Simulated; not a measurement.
# I, PBE: a self-consistent calculation at fixed positions

Program: an electronic-structure code (development build), plane waves with its own PAW datasets. The system is an isolated atom, molecule or cluster in a periodic box.

## Input

Lengths are in Å, energies in eV and positions fractional. Keys for the starting density, mixing and convergence are left out.

```yaml
crystal:
  lattice:
    - [7.147986, 0.0, 0.0]
    - [0.0, 8.786646, 0.0]
    - [0.0, 0.0, 6.949029]
  atoms:
    - { symbol: I, position: [0.860425, 0.268556, 0.448887] }
kpoints:
  mp_grid: { grid: [1, 1, 1], shift: [0.0, 0.0, 0.0] }
magnetization:
  spin_polarized: false
scf:
  occupations: { method: fermi_dirac }
  lower_state_search: "off"
hamiltonian:
  pseudopotentials: { kind: paw }
  xc: pbe
basis:
  ecutwfc: 420
```

## Result

- Free energy: -7511.6338 eV per cell, -7511.6338 eV per atom (its zero depends on the PAW datasets)
- Energy extrapolated to zero smearing: -7511.4987 eV per cell
- Valence electrons: 17
- k-points at the start of the run: 1
- Spin: not polarised

Electrons near each atom are the smooth valence density's integral over a sphere (radii in Å: I 1.40). The spheres may overlap, only waves up to 11 Å⁻¹ are summed, and the values aren't ionic charges.

| Atom | Electrons |
|---|---|
| I 1 | 14.89 |

Long-wave Fourier components of the smooth valence density, as its integral over the cell times exp(-iG·r), in electrons:

| h k l | d, Å | Re | Im |
|---|---|---|---|
| 0 1 0 | 8.787 | -1.84 | -15.7 |
| 1 0 0 | 7.148 | 9.74 | 11.7 |
| 0 0 1 | 6.949 | -14.4 | -4.78 |
| 1 1 0 | 5.545 | 9.81 | -10.3 |
| 1 -1 0 | 5.545 | -11.9 | 7.77 |
| 0 1 1 | 5.450 | -2.88 | 13.9 |
| 0 1 -1 | 5.450 | 6.00 | 12.8 |
| 1 0 1 | 4.983 | -4.99 | -12.8 |
| 1 0 -1 | 4.983 | -11.6 | -7.23 |
| 0 2 0 | 4.393 | -12.6 | 2.99 |
| 1 1 1 | 4.334 | -11.4 | 6.05 |
| 1 1 -1 | 4.334 | -5.47 | 11.7 |
| 1 -1 1 | 4.334 | 12.5 | -3.26 |
| 1 -1 -1 | 4.334 | 8.02 | -10.1 |

This state isn't known to be the ground state.
